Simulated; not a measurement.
# Co2Rb2I6, r2SCAN: a self-consistent calculation at fixed positions

Program: an electronic-structure code (development build), plane waves with its own PAW datasets. The cell is a known structure type with other elements put in, then strained and with its atoms displaced. It was generated, and needn't be a real material.

## Input

Lengths are in Å, energies in eV and positions fractional. Keys for the starting density, mixing and convergence are left out.

```yaml
crystal:
  lattice:
    - [3.376402, 3.986202, 5.884863]
    - [3.35178, -3.925797, 5.858338]
    - [8.701707, 0.027084, 0.002088]
  atoms:
    - { symbol: Co, position: [0.966116, 0.022618, 0.011705] }
    - { symbol: Co, position: [0.506918, 0.499163, 0.488728] }
    - { symbol: Rb, position: [0.729979, 0.711373, 0.760519] }
    - { symbol: Rb, position: [0.269206, 0.251319, 0.258052] }
    - { symbol: I, position: [0.250224, 0.807539, 0.197351] }
    - { symbol: I, position: [0.223322, 0.717603, 0.800522] }
    - { symbol: I, position: [0.70874, 0.20185, 0.827351] }
    - { symbol: I, position: [0.795896, 0.254599, 0.190234] }
    - { symbol: I, position: [0.711486, 0.713956, 0.342818] }
    - { symbol: I, position: [0.30313, 0.283053, 0.655811] }
kpoints:
  mp_grid: { grid: [3, 3, 3], shift: [0.0, 0.0, 0.5] }
magnetization:
  spin_polarized: false
scf:
  occupations: { method: fermi_dirac }
  lower_state_search: "off"
hamiltonian:
  pseudopotentials: { kind: paw }
  xc: r2scan
basis:
  ecutwfc: 500
```

## Result

- Free energy: -61991.2116 eV per cell, -6199.1212 eV per atom (its zero depends on the PAW datasets)
- Energy extrapolated to zero smearing: -61991.0222 eV per cell
- Valence electrons: 154
- k-points at the start of the run: 14
- Spin: not polarised

Electrons near each atom are the smooth valence density's integral over a sphere (radii in Å: Co 1.39, Rb 1.40, I 1.40). The spheres may overlap, only waves up to 11 Å⁻¹ are summed, and the values aren't ionic charges.

| Atom | Electrons |
|---|---|
| Co 1 | 16.26 |
| Co 2 | 16.18 |
| Rb 3 | 7.42 |
| Rb 4 | 7.43 |
| I 5 | 15.08 |
| I 6 | 15.06 |
| I 7 | 15.10 |
| I 8 | 15.16 |
| I 9 | 15.14 |
| I 10 | 15.14 |

Long-wave Fourier components of the smooth valence density, as its integral over the cell times exp(-iG·r), in electrons:

| h k l | d, Å | Re | Im |
|---|---|---|---|
| 0 0 1 | 7.549 | 5.75 | -3.00 |
| 1 0 0 | 6.582 | -7.78 | 3.41 |
| 0 1 0 | 6.541 | -2.12 | -3.12 |
| 1 1 1 | 6.439 | 4.41 | -0.43 |
| 1 1 0 | 5.871 | 45.3 | 3.17 |
| 1 0 1 | 5.838 | 45.6 | -0.15 |
| 0 1 1 | 5.796 | 44.4 | -8.98 |
| 1 0 -1 | 4.389 | 23.3 | 10.6 |
| 0 1 -1 | 4.382 | 26.3 | 0.44 |
| 1 1 2 | 4.291 | 11.7 | -0.85 |
| 1 -1 0 | 3.956 | 14.3 | 1.40 |
| 2 1 1 | 3.933 | 13.7 | 1.60 |
| 1 2 1 | 3.903 | 11.8 | -2.83 |
| 1 1 -1 | 3.807 | 52.3 | 5.33 |

This state isn't known to be the ground state.
